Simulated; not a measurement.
# BiZn, PBE: a self-consistent calculation at fixed positions

Program: an electronic-structure code (development build), plane waves with its own PAW datasets. The cell is a slab in vacuum. It was generated, and needn't be a real material.

## Input

Lengths are in Å, energies in eV and positions fractional. Keys for the starting density, mixing and convergence are left out.

```yaml
crystal:
  lattice:
    - [4.30024, 0.0, 0.0]
    - [2.162684, 3.741213, 0.0]
    - [0.0, 0.0, 11.941458]
  atoms:
    - { symbol: Bi, position: [0.086179, 0.100709, 0.066344] }
    - { symbol: Zn, position: [0.741305, 0.741107, 0.221226] }
kpoints:
  mp_grid: { grid: [5, 5, 1], shift: [0.0, 0.5, 0.0] }
magnetization:
  spin_polarized: false
scf:
  occupations: { method: fermi_dirac }
  lower_state_search: "off"
hamiltonian:
  pseudopotentials: { kind: paw }
  xc: pbe
basis:
  ecutwfc: 420
```

## Result

- Free energy: -15713.8296 eV per cell, -7856.9148 eV per atom (its zero depends on the PAW datasets)
- Energy extrapolated to zero smearing: -15713.8015 eV per cell
- Valence electrons: 27
- k-points at the start of the run: 13
- Spin: not polarised

Electrons near each atom are the smooth valence density's integral over a sphere (radii in Å: Bi 1.40, Zn 1.40). The spheres may overlap, only waves up to 11 Å⁻¹ are summed, and the values aren't ionic charges.

| Atom | Electrons |
|---|---|
| Bi 1 | 12.67 |
| Zn 2 | 10.83 |

Long-wave Fourier components of the smooth valence density, as its integral over the cell times exp(-iG·r), in electrons:

| h k l | d, Å | Re | Im |
|---|---|---|---|
| 0 0 1 | 11.941 | 15.2 | -17.2 |
| 0 0 2 | 5.971 | -1.73 | -13.1 |
| 0 0 3 | 3.981 | -1.92 | -1.35 |
| 0 1 0 | 3.741 | 7.22 | 3.56 |
| 1 1 0 | 3.734 | -5.50 | -9.88 |
| 1 0 0 | 3.723 | 7.69 | 4.29 |
| 0 1 1 | 3.570 | 13.4 | -5.88 |
| 0 1 -1 | 3.570 | 0.01 | -0.79 |
| 1 1 1 | 3.564 | -2.88 | -0.52 |
| 1 1 -1 | 3.564 | 6.08 | -15.4 |
| 1 0 1 | 3.554 | 14.1 | -5.42 |
| 1 0 -1 | 3.554 | 0.14 | 0.06 |
| 0 1 2 | 3.170 | 4.37 | -16.1 |
| 0 1 -2 | 3.170 | 5.47 | -6.54 |

This state isn't known to be the ground state.
